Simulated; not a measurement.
# Ba2Hg4, r2SCAN: a self-consistent calculation at fixed positions

Program: an electronic-structure code (development build), plane waves with its own PAW datasets. The cell is a known structure type with other elements put in, at an estimated volume. It was generated, and needn't be a real material.

## Input

Lengths are in Å, energies in eV and positions fractional. Keys for the starting density, mixing and convergence are left out.

```yaml
crystal:
  lattice:
    - [5.050143, 0.0, 0.0]
    - [0.0, 4.250159, 0.0]
    - [-1.842939, 0.0, 9.014034]
  atoms:
    - { symbol: Ba, position: [0.41978, 0.25, 0.2847] }
    - { symbol: Ba, position: [0.58022, 0.75, 0.7153] }
    - { symbol: Hg, position: [0.82881, 0.25, 0.02234] }
    - { symbol: Hg, position: [0.17119, 0.75, 0.97766] }
    - { symbol: Hg, position: [0.0391, 0.25, 0.6047] }
    - { symbol: Hg, position: [0.9609, 0.75, 0.3953] }
kpoints:
  mp_grid: { grid: [4, 4, 2], shift: [0.0, 0.5, 0.0] }
magnetization:
  spin_polarized: false
scf:
  occupations: { method: cold, width: 0.1379 }
  lower_state_search: "off"
hamiltonian:
  pseudopotentials: { kind: paw }
  xc: r2scan
basis:
  ecutwfc: 500
```

## Result

- Free energy: -67242.4993 eV per cell, -11207.0832 eV per atom (its zero depends on the PAW datasets)
- Energy extrapolated to zero smearing: -67242.4947 eV per cell
- Valence electrons: 100
- k-points at the start of the run: 12
- Spin: not polarised

Electrons near each atom are the smooth valence density's integral over a sphere (radii in Å: Ba 1.40, Hg 1.40). The spheres may overlap, only waves up to 11 Å⁻¹ are summed, and the values aren't ionic charges.

| Atom | Electrons |
|---|---|
| Ba 1 | 7.36 |
| Ba 2 | 7.36 |
| Hg 3 | 18.63 |
| Hg 4 | 18.63 |
| Hg 5 | 18.66 |
| Hg 6 | 18.66 |

Long-wave Fourier components of the smooth valence density, as its integral over the cell times exp(-iG·r), in electrons:

| h k l | d, Å | Re | Im |
|---|---|---|---|
| 0 0 1 | 9.014 | 3.79 | 0.00 |
| 1 0 0 | 4.948 | 37.0 | 0.00 |
| 1 0 -1 | 4.758 | -10.6 | 0.00 |
| 0 0 2 | 4.507 | 28.3 | 0.00 |
| 1 0 1 | 4.012 | -3.63 | 0.00 |
| 0 1 1 | 3.844 | 4.50 | 0.00 |
| 0 1 -1 | 3.844 | -4.50 | 0.00 |
| 1 0 -2 | 3.724 | 25.6 | 0.00 |
| 1 1 0 | 3.224 | 13.1 | 0.00 |
| 1 -1 0 | 3.224 | -13.1 | 0.00 |
| 1 1 -1 | 3.170 | 8.40 | 0.00 |
| 1 -1 -1 | 3.170 | -8.40 | 0.00 |
| 0 1 2 | 3.092 | -28.9 | 0.00 |
| 0 1 -2 | 3.092 | 28.9 | 0.00 |

This state isn't known to be the ground state.
